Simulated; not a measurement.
# Bi2PrBrO4, r2SCAN: a self-consistent calculation at fixed positions

Program: an electronic-structure code (development build), plane waves with its own PAW datasets. The cell is strained, with displaced atoms. It was generated, and needn't be a real material.

## Input

Lengths are in Å, energies in eV and positions fractional. Keys for the starting density, mixing and convergence are left out.

```yaml
crystal:
  lattice:
    - [3.745099, -0.049755, 0.06996]
    - [-0.049755, 3.9268, 0.040275]
    - [0.164012, 0.09442, 9.099123]
  atoms:
    - { symbol: Bi, position: [0.530182, 0.556669, 0.732156] }
    - { symbol: Bi, position: [0.492442, 0.568214, 0.26787] }
    - { symbol: Pr, position: [0.029136, 0.968358, 0.985238] }
    - { symbol: Br, position: [0.9899, 0.971545, 0.505557] }
    - { symbol: O, position: [0.500816, 0.006442, 0.841263] }
    - { symbol: O, position: [0.004202, 0.523762, 0.835924] }
    - { symbol: O, position: [0.433885, 0.993221, 0.152014] }
    - { symbol: O, position: [0.968618, 0.471445, 0.180574] }
kpoints:
  mp_grid: { grid: [5, 5, 2], shift: [0.0, 0.0, 0.0] }
magnetization:
  spin_polarized: false
scf:
  occupations: { method: fermi_dirac, width: 0.0657 }
  lower_state_search: standard
hamiltonian:
  pseudopotentials: { kind: paw }
  xc: r2scan
basis:
  ecutwfc: 500
```

## Result

- Free energy: -36840.6603 eV per cell, -4605.0825 eV per atom (its zero depends on the PAW datasets)
- Energy extrapolated to zero smearing: -36840.5833 eV per cell
- Valence electrons: 74
- k-points at the start of the run: 26
- Spin: not polarised

Electrons near each atom are the smooth valence density's integral over a sphere (radii in Å: Bi 1.40, Pr 1.40, Br 1.40, O 0.95). The spheres may overlap, only waves up to 11 Å⁻¹ are summed, and the values aren't ionic charges.

| Atom | Electrons |
|---|---|
| Bi 1 | 12.99 |
| Bi 2 | 13.11 |
| Pr 3 | 10.63 |
| Br 4 | 6.14 |
| O 5 | 5.85 |
| O 6 | 5.86 |
| O 7 | 5.82 |
| O 8 | 5.81 |

Long-wave Fourier components of the smooth valence density, as its integral over the cell times exp(-iG·r), in electrons:

| h k l | d, Å | Re | Im |
|---|---|---|---|
| 0 0 1 | 9.093 | 14.1 | 1.10 |
| 0 0 2 | 4.546 | -17.8 | 1.68 |
| 0 1 0 | 3.925 | -6.40 | 9.60 |
| 1 0 0 | 3.742 | -7.28 | -0.93 |
| 0 1 1 | 3.632 | 5.52 | 0.82 |
| 0 1 -1 | 3.576 | 6.76 | -0.95 |
| 1 0 1 | 3.507 | 1.76 | -2.12 |
| 1 0 -1 | 3.416 | 6.98 | -2.58 |
| 0 0 3 | 3.031 | -10.0 | 2.74 |
| 0 1 2 | 3.003 | 22.9 | -3.79 |
| 1 0 2 | 2.943 | 20.9 | -0.62 |
| 0 1 -2 | 2.940 | 24.6 | -4.00 |
| 1 0 -2 | 2.838 | 20.5 | -2.72 |
| 1 -1 0 | 2.745 | 3.46 | 0.01 |

This state isn't known to be the ground state.
